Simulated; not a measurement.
# Ca2Cl2F2, r2SCAN: a self-consistent calculation at fixed positions

Program: an electronic-structure code (development build), plane waves with its own PAW datasets. The cell is strained, with displaced atoms. It was generated, and needn't be a real material.

## Input

Lengths are in Å, energies in eV and positions fractional. Keys for the starting density, mixing and convergence are left out.

```yaml
crystal:
  lattice:
    - [3.90812, -0.01475, 0.007364]
    - [-0.01475, 3.823191, 0.000625]
    - [0.012894, 0.001094, 6.710533]
  atoms:
    - { symbol: Ca, position: [0.228422, 0.233012, 0.202289] }
    - { symbol: Ca, position: [0.737094, 0.718416, 0.80354] }
    - { symbol: Cl, position: [0.244821, 0.241389, 0.64997] }
    - { symbol: Cl, position: [0.752748, 0.762704, 0.366536] }
    - { symbol: F, position: [0.758204, 0.254491, 0.011988] }
    - { symbol: F, position: [0.253709, 0.763716, 0.994803] }
kpoints:
  mp_grid: { grid: [5, 5, 3], shift: [0.5, 0.0, 0.0] }
magnetization:
  spin_polarized: false
scf:
  occupations: { method: fermi_dirac }
  lower_state_search: "off"
hamiltonian:
  pseudopotentials: { kind: paw }
  xc: r2scan
basis:
  ecutwfc: 500
```

## Result

- Free energy: -7445.0768 eV per cell, -1240.8461 eV per atom (its zero depends on the PAW datasets)
- Energy extrapolated to zero smearing: -7445.0768 eV per cell
- Valence electrons: 48
- k-points at the start of the run: 38
- Spin: not polarised

Electrons near each atom are the smooth valence density's integral over a sphere (radii in Å: Ca 1.40, Cl 1.28, F 0.96). The spheres may overlap, only waves up to 11 Å⁻¹ are summed, and the values aren't ionic charges.

| Atom | Electrons |
|---|---|
| Ca 1 | 8.44 |
| Ca 2 | 8.44 |
| Cl 3 | 6.30 |
| Cl 4 | 6.30 |
| F 5 | 6.78 |
| F 6 | 6.77 |

Long-wave Fourier components of the smooth valence density, as its integral over the cell times exp(-iG·r), in electrons:

| h k l | d, Å | Re | Im |
|---|---|---|---|
| 0 0 1 | 6.710 | 11.0 | 0.02 |
| 1 0 0 | 3.908 | 0.78 | 0.03 |
| 0 1 0 | 3.823 | 0.38 | -0.12 |
| 1 0 1 | 3.383 | -4.36 | -1.37 |
| 1 0 -1 | 3.372 | 4.59 | 1.11 |
| 0 0 2 | 3.355 | 0.12 | 0.04 |
| 0 1 1 | 3.322 | -5.89 | -1.94 |
| 0 1 -1 | 3.321 | 5.47 | 1.65 |
| 1 -1 0 | 2.743 | 5.98 | -0.54 |
| 1 1 0 | 2.723 | -5.58 | -3.62 |
| 1 0 2 | 2.550 | -10.0 | -0.01 |
| 1 -1 1 | 2.542 | -9.49 | -0.12 |
| 1 0 -2 | 2.541 | 9.69 | 1.36 |
| 1 -1 -1 | 2.537 | -11.2 | -0.73 |

This state isn't known to be the ground state.
